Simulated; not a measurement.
# Tm2N2, PBE: a self-consistent calculation at fixed positions

Program: an electronic-structure code (development build), plane waves with its own PAW datasets. The cell is a known structure type with other elements put in, at an estimated volume. It was generated, and needn't be a real material.

## Input

Lengths are in Å, energies in eV and positions fractional. Keys for the starting density, mixing and convergence are left out.

```yaml
crystal:
  lattice:
    - [4.7470644, 2.3735322, 2.3735322]
    - [2.3735322, 4.7470644, 2.3735322]
    - [2.3735322, 2.3735322, 4.7470644]
  atoms:
    - { symbol: Tm, position: [0.0, 0.0, 0.0], spin: 2.0 }
    - { symbol: Tm, position: [0.5, 0.5, 0.5], spin: -2.0 }
    - { symbol: "N", position: [0.25, 0.25, 0.25] }
    - { symbol: "N", position: [0.75, 0.75, 0.75] }
kpoints:
  mp_grid: { grid: [6, 6, 6], shift: [0.5, 0.5, 0.5] }
magnetization:
  spin_polarized: true
scf:
  occupations: { method: fermi_dirac }
hamiltonian:
  pseudopotentials: { kind: paw }
  xc: pbe
basis:
  ecutwfc: 420
```

## Result

- Free energy: -26596.5324 eV per cell, -6649.1331 eV per atom (its zero depends on the PAW datasets)
- Energy extrapolated to zero smearing: -26596.3618 eV per cell
- Valence electrons: 56
- k-points at the start of the run: 28
- Spin: collinear
- Total spin moment of the cell: about 0.0 μB

Electrons near each atom are the smooth valence density's integral over a sphere (radii in Å: Tm 1.40, N 1.02). The spheres may overlap, only waves up to 11 Å⁻¹ are summed, and the values aren't ionic charges. The spin moments are the program's own, from other spheres that don't overlap.

| Atom | Electrons | Spin moment, μB |
|---|---|---|
| Tm 1 | 21.10 | 1.72 |
| Tm 2 | 21.10 | -1.71 |
| N 3 | 4.86 | 0.00 |
| N 4 | 4.86 | 0.00 |

Long-wave Fourier components of the smooth valence density, as its integral over the cell times exp(-iG·r), in electrons:

| h k l | d, Å | Re | Im |
|---|---|---|---|
| 0 1 1 | 2.741 | 23.2 | 0.00 |
| 1 0 1 | 2.741 | 23.2 | 0.00 |
| 1 1 0 | 2.741 | 23.2 | 0.00 |
| 2 2 2 | 2.741 | 23.2 | 0.00 |
| 1 1 2 | 2.373 | 32.2 | 0.00 |
| 1 2 1 | 2.373 | 32.2 | 0.00 |
| 2 1 1 | 2.373 | 32.2 | 0.00 |
| 0 1 -1 | 1.678 | 21.5 | 0.00 |
| 1 -1 0 | 1.678 | 21.5 | 0.00 |
| 1 0 -1 | 1.678 | 21.5 | 0.00 |
| 2 3 3 | 1.678 | 21.5 | 0.00 |
| 3 2 3 | 1.678 | 21.5 | 0.00 |
| 3 3 2 | 1.678 | 21.5 | 0.00 |
| 0 0 2 | 1.431 | 13.2 | 0.00 |

This state isn't known to be the ground state. An open f shell has many self-consistent states, and a run often ends in a higher one.
